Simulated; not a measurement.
# F8Zn2Sr2, PBE: a self-consistent calculation at fixed positions

Program: an electronic-structure code (development build), plane waves with its own PAW datasets. The cell is a slab in vacuum. It was generated, and needn't be a real material.

## Input

Lengths are in Å, energies in eV and positions fractional. Keys for the starting density, mixing and convergence are left out.

```yaml
crystal:
  lattice:
    - [7.128953, 0.0, 0.0]
    - [2.267383, 5.138858, 0.0]
    - [0.0, 0.0, 12.573305]
  atoms:
    - { symbol: F, position: [0.084547, 0.129578, 0.278419] }
    - { symbol: F, position: [0.514774, 0.001416, 0.220857] }
    - { symbol: F, position: [0.902875, 0.903869, 0.090846] }
    - { symbol: F, position: [0.654756, 0.447371, 0.348421] }
    - { symbol: F, position: [0.77632, 0.466776, 0.126314] }
    - { symbol: F, position: [0.317047, 0.633068, 0.172601] }
    - { symbol: F, position: [0.934798, 0.687182, 0.308358] }
    - { symbol: F, position: [0.228238, 0.122513, 0.056391] }
    - { symbol: Zn, position: [0.136597, 0.926786, 0.146481] }
    - { symbol: Zn, position: [0.722672, 0.644129, 0.244983] }
    - { symbol: Sr, position: [0.302425, 0.350153, 0.34396] }
    - { symbol: Sr, position: [0.54985, 0.231637, 0.044698] }
kpoints:
  mp_grid: { grid: [3, 4, 1], shift: [0.0, 0.0, 0.0] }
magnetization:
  spin_polarized: false
scf:
  occupations: { method: fermi_dirac }
  lower_state_search: "off"
hamiltonian:
  pseudopotentials: { kind: paw }
  xc: pbe
basis:
  ecutwfc: 420
```

## Result

- Free energy: -20203.0916 eV per cell, -1683.5910 eV per atom (its zero depends on the PAW datasets)
- Energy extrapolated to zero smearing: -20203.0916 eV per cell
- Valence electrons: 100
- k-points at the start of the run: 7
- Spin: not polarised

Electrons near each atom are the smooth valence density's integral over a sphere (radii in Å: F 0.96, Zn 1.40, Sr 1.40). The spheres may overlap, only waves up to 11 Å⁻¹ are summed, and the values aren't ionic charges.

| Atom | Electrons |
|---|---|
| F 1 | 6.69 |
| F 2 | 6.71 |
| F 3 | 6.71 |
| F 4 | 6.68 |
| F 5 | 6.75 |
| F 6 | 6.81 |
| F 7 | 6.73 |
| F 8 | 6.70 |
| Zn 9 | 12.71 |
| Zn 10 | 12.43 |
| Sr 11 | 7.92 |
| Sr 12 | 7.89 |

Long-wave Fourier components of the smooth valence density, as the integral over the cell of the density times exp(-iG·r), in electrons:

| h k l | d, Å | Re | Im |
|---|---|---|---|
| 0 0 1 | 12.573 | 25.2 | -74.8 |
| 1 0 0 | 6.522 | 1.90 | 0.83 |
| 0 0 2 | 6.287 | -25.9 | -20.0 |
| 1 0 1 | 5.790 | 3.69 | -6.37 |
| 1 0 -1 | 5.790 | -0.79 | -0.14 |
| 1 1 0 | 5.179 | 0.31 | -7.88 |
| 0 1 0 | 5.139 | 1.18 | 1.57 |
| 1 1 1 | 4.788 | -2.77 | 0.85 |
| 1 1 -1 | 4.788 | 17.2 | -2.52 |
| 0 1 1 | 4.757 | 23.2 | 2.13 |
| 0 1 -1 | 4.757 | 7.76 | -3.04 |
| 1 0 2 | 4.526 | -6.87 | -8.75 |
| 1 0 -2 | 4.526 | 1.94 | -0.68 |
| 0 0 3 | 4.191 | 3.83 | -3.68 |

This state isn't known to be the ground state.
